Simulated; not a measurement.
# P2Pd2Sr, a composed functional: a self-consistent calculation at fixed positions

Program: an electronic-structure code (development build), plane waves with its own PAW datasets. The cell matches entry 1538576 of the Crystallography Open Database, at 1.004 times its volume per atom.

## Input

Lengths are in Å, energies in eV and positions fractional. Keys for the starting density, mixing and convergence are left out.

```yaml
crystal:
  lattice:
    - [-2.12295248, 2.12295248, 4.8651203]
    - [2.12295248, -2.12295248, 4.8651203]
    - [2.12295248, 2.12295248, -4.8651203]
  atoms:
    - { symbol: P, position: [0.386, 0.386, 0.0], spin: 0.0 }
    - { symbol: P, position: [0.614, 0.614, 0.0], spin: 0.0 }
    - { symbol: Pd, position: [0.75, 0.25, 0.5], spin: 1.0 }
    - { symbol: Pd, position: [0.25, 0.75, 0.5], spin: 1.0 }
    - { symbol: Sr, position: [0.0, 0.0, 0.0], spin: 0.0 }
kpoints:
  mp_grid: { grid: [3, 3, 4], shift: [0, 0, 0] }
magnetization:
  spin_polarized: true
scf:
  occupations: { method: fermi_dirac, width: 0.0173 }
hamiltonian:
  pseudopotentials: { kind: paw }
  xc: { exchange: pbesol, correlation: pbesol, exx: { coeff: 0.265 } }
basis:
  ecutwfc: 420
```

## Result

The hybrid ran on the mesh above. Its free energy and density were then corrected to a 5×5×6 mesh, by adding the change that a PBEsol run showed between the two meshes.

- Free energy: -18863.1429 eV per cell, -3772.6286 eV per atom (its zero depends on the PAW datasets)
- Valence electrons: 56
- k-points at the start of the run: 14
- Spin: collinear
- Total spin moment of the cell: about -0.1 μB

Electrons near each atom are the smooth valence density's integral over a sphere (radii in Å: P 1.39, Pd 1.40, Sr 1.40). The spheres may overlap, only waves up to 11 Å⁻¹ are summed, and the values aren't ionic charges. The spin moments are the program's own, from other spheres that don't overlap.

| Atom | Electrons | Spin moment, μB |
|---|---|---|
| P 1 | 4.78 | -0.01 |
| P 2 | 4.78 | -0.01 |
| Pd 3 | 17.49 | -0.03 |
| Pd 4 | 17.49 | -0.03 |
| Sr 5 | 8.12 | 0.00 |

Long-wave Fourier components of the smooth valence density, as its integral over the cell times exp(-iG·r), in electrons:

| h k l | d, Å | Re | Im |
|---|---|---|---|
| 1 1 -1 | 4.865 | -22.2 | 0.00 |
| 0 1 0 | 3.892 | 1.95 | 0.00 |
| 0 1 -1 | 3.892 | 1.95 | 0.00 |
| 1 0 0 | 3.892 | 1.95 | 0.00 |
| 1 0 -1 | 3.892 | 1.95 | 0.00 |
| 0 0 1 | 3.002 | -15.3 | 0.00 |
| 1 -1 0 | 3.002 | -15.3 | 0.00 |
| 1 2 -2 | 2.577 | 4.96 | 0.00 |
| 1 2 -1 | 2.577 | 4.96 | 0.00 |
| 2 1 -2 | 2.577 | 4.96 | 0.00 |
| 2 1 -1 | 2.577 | 4.96 | 0.00 |
| 0 2 -1 | 2.555 | 24.2 | 0.00 |
| 1 1 0 | 2.555 | 24.2 | 0.00 |
| 1 1 -2 | 2.555 | 24.3 | 0.00 |

This state isn't known to be the ground state.
